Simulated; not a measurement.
# S4Mo2, r2SCAN: a self-consistent calculation at fixed positions

Program: an electronic-structure code (development build), plane waves with its own PAW datasets. The cell is a known structure type with other elements put in, at an estimated volume. It was generated, and needn't be a real material.

## Input

Lengths are in Å, energies in eV and positions fractional. Keys for the starting density, mixing and convergence are left out.

```yaml
crystal:
  lattice:
    - [1.54609126, 2.6779059, 0.0]
    - [-1.54609126, 2.6779059, 0.0]
    - [0.0, 0.0, 12.13173469]
  atoms:
    - { symbol: S, position: [0.3333, 0.3334, 0.625] }
    - { symbol: S, position: [0.6666, 0.6667, 0.125] }
    - { symbol: S, position: [0.3333, 0.3334, 0.875] }
    - { symbol: S, position: [0.6667, 0.6667, 0.375] }
    - { symbol: Mo, position: [0.3333, 0.3334, 0.25] }
    - { symbol: Mo, position: [0.6666, 0.6667, 0.75] }
kpoints:
  mp_grid: { grid: [7, 7, 2], shift: [0.0, 0.0, 0.5] }
magnetization:
  spin_polarized: false
scf:
  occupations: { method: fermi_dirac, width: 0.1159 }
  lower_state_search: "off"
hamiltonian:
  pseudopotentials: { kind: paw }
  xc: r2scan
basis:
  ecutwfc: 500
```

## Result

- Free energy: -13563.9145 eV per cell, -2260.6524 eV per atom (its zero depends on the PAW datasets)
- Energy extrapolated to zero smearing: -13563.9140 eV per cell
- Valence electrons: 52
- k-points at the start of the run: 49
- Spin: not polarised

Electrons near each atom are the smooth valence density's integral over a sphere (radii in Å: S 1.32, Mo 1.40). The spheres may overlap, only waves up to 11 Å⁻¹ are summed, and the values aren't ionic charges.

| Atom | Electrons |
|---|---|
| S 1 | 5.63 |
| S 2 | 5.63 |
| S 3 | 5.63 |
| S 4 | 5.63 |
| Mo 5 | 13.21 |
| Mo 6 | 13.21 |

Long-wave Fourier components of the smooth valence density, as its integral over the cell times exp(-iG·r), in electrons:

| h k l | d, Å | Re | Im |
|---|---|---|---|
| 0 0 2 | 6.066 | -23.7 | 0.00 |
| 0 0 4 | 3.033 | 5.06 | 0.00 |
| 0 1 0 | 2.678 | -11.1 | 0.00 |
| 1 0 0 | 2.678 | -11.1 | 0.00 |
| 1 1 0 | 2.678 | -11.1 | 0.00 |
| 0 1 1 | 2.615 | -6.47 | 0.00 |
| 0 1 -1 | 2.615 | 6.47 | 0.00 |
| 1 0 1 | 2.615 | -6.47 | 0.00 |
| 1 0 -1 | 2.615 | 6.47 | 0.00 |
| 1 1 1 | 2.615 | 6.47 | 0.00 |
| 1 1 -1 | 2.615 | -6.47 | 0.00 |
| 0 1 2 | 2.450 | 6.01 | 0.00 |
| 0 1 -2 | 2.450 | 6.01 | 0.00 |
| 1 0 2 | 2.450 | 6.01 | 0.00 |

This state isn't known to be the ground state.
